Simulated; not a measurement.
# Co2F6, r2SCAN: a self-consistent calculation at fixed positions

Program: an electronic-structure code (development build), plane waves with its own PAW datasets. The cell matches entry 2310597 of the Crystallography Open Database, at 0.998 times its volume per atom.

## Input

Lengths are in Å, energies in eV and positions fractional. Keys for the starting density, mixing and convergence are left out.

```yaml
crystal:
  lattice:
    - [5.275232, 0.0, 0.0]
    - [-2.399816, 4.422681, 0.0]
    - [-2.399816, 1.560246, 4.138324]
  atoms:
    - { symbol: Co, position: [0.0, 0.0, 0.0], spin: 3.0 }
    - { symbol: Co, position: [0.5, 0.5, 0.5], spin: -3.0 }
    - { symbol: F, position: [0.75, 0.65, 0.25] }
    - { symbol: F, position: [0.75, 0.85, 0.65] }
    - { symbol: F, position: [0.75, 0.25, 0.85] }
    - { symbol: F, position: [0.25, 0.35, 0.75] }
    - { symbol: F, position: [0.25, 0.15, 0.35] }
    - { symbol: F, position: [0.25, 0.75, 0.15] }
kpoints:
  mp_grid: { grid: [4, 4, 4], shift: [0.0, 0.0, 0.0] }
magnetization:
  spin_polarized: true
scf:
  occupations: { method: fermi_dirac }
hamiltonian:
  pseudopotentials: { kind: paw }
  xc: r2scan
basis:
  ecutwfc: 500
```

## Result

- Free energy: -15121.4367 eV per cell, -1890.1796 eV per atom (its zero depends on the PAW datasets)
- Energy extrapolated to zero smearing: -15121.4301 eV per cell
- Valence electrons: 76
- k-points at the start of the run: 36 (the crystal's symmetry wasn't imposed)
- Spin: collinear
- Total spin moment of the cell: about 0.0 μB

Electrons near each atom are the smooth valence density's integral over a sphere (radii in Å: Co 1.39, F 0.96). The spheres may overlap, only waves up to 11 Å⁻¹ are summed, and the values aren't ionic charges. The spin moments are the program's own, from other spheres that don't overlap.

| Atom | Electrons | Spin moment, μB |
|---|---|---|
| Co 1 | 17.25 | 3.03 |
| Co 2 | 17.25 | -3.03 |
| F 3 | 6.76 | 0.03 |
| F 4 | 6.76 | -0.03 |
| F 5 | 6.76 | 0.00 |
| F 6 | 6.76 | 0.03 |
| F 7 | 6.76 | -0.03 |
| F 8 | 6.76 | 0.00 |

Long-wave Fourier components of the smooth valence density, as its integral over the cell times exp(-iG·r), in electrons:

| h k l | d, Å | Re | Im |
|---|---|---|---|
| 0 0 1 | 4.138 | -0.02 | 0.00 |
| 1 -1 -1 | 4.138 | 0.02 | 0.00 |
| 1 -1 0 | 3.637 | 33.7 | 0.00 |
| 1 0 -1 | 3.637 | 33.7 | 0.00 |
| 0 1 1 | 3.637 | 33.7 | 0.00 |
| 1 1 0 | 2.632 | 16.5 | 0.00 |
| 1 0 1 | 2.632 | 16.6 | 0.00 |
| 2 -1 -1 | 2.632 | 16.6 | 0.00 |
| 0 1 -1 | 2.516 | 9.33 | 0.00 |
| 1 -2 -1 | 2.516 | 9.33 | 0.00 |
| 1 -1 -2 | 2.516 | 9.39 | 0.00 |
| 1 1 1 | 2.259 | -0.12 | 0.00 |
| 2 0 -1 | 2.259 | 0.12 | 0.00 |
| 2 0 0 | 2.202 | -5.87 | 0.00 |

This state isn't known to be the ground state.
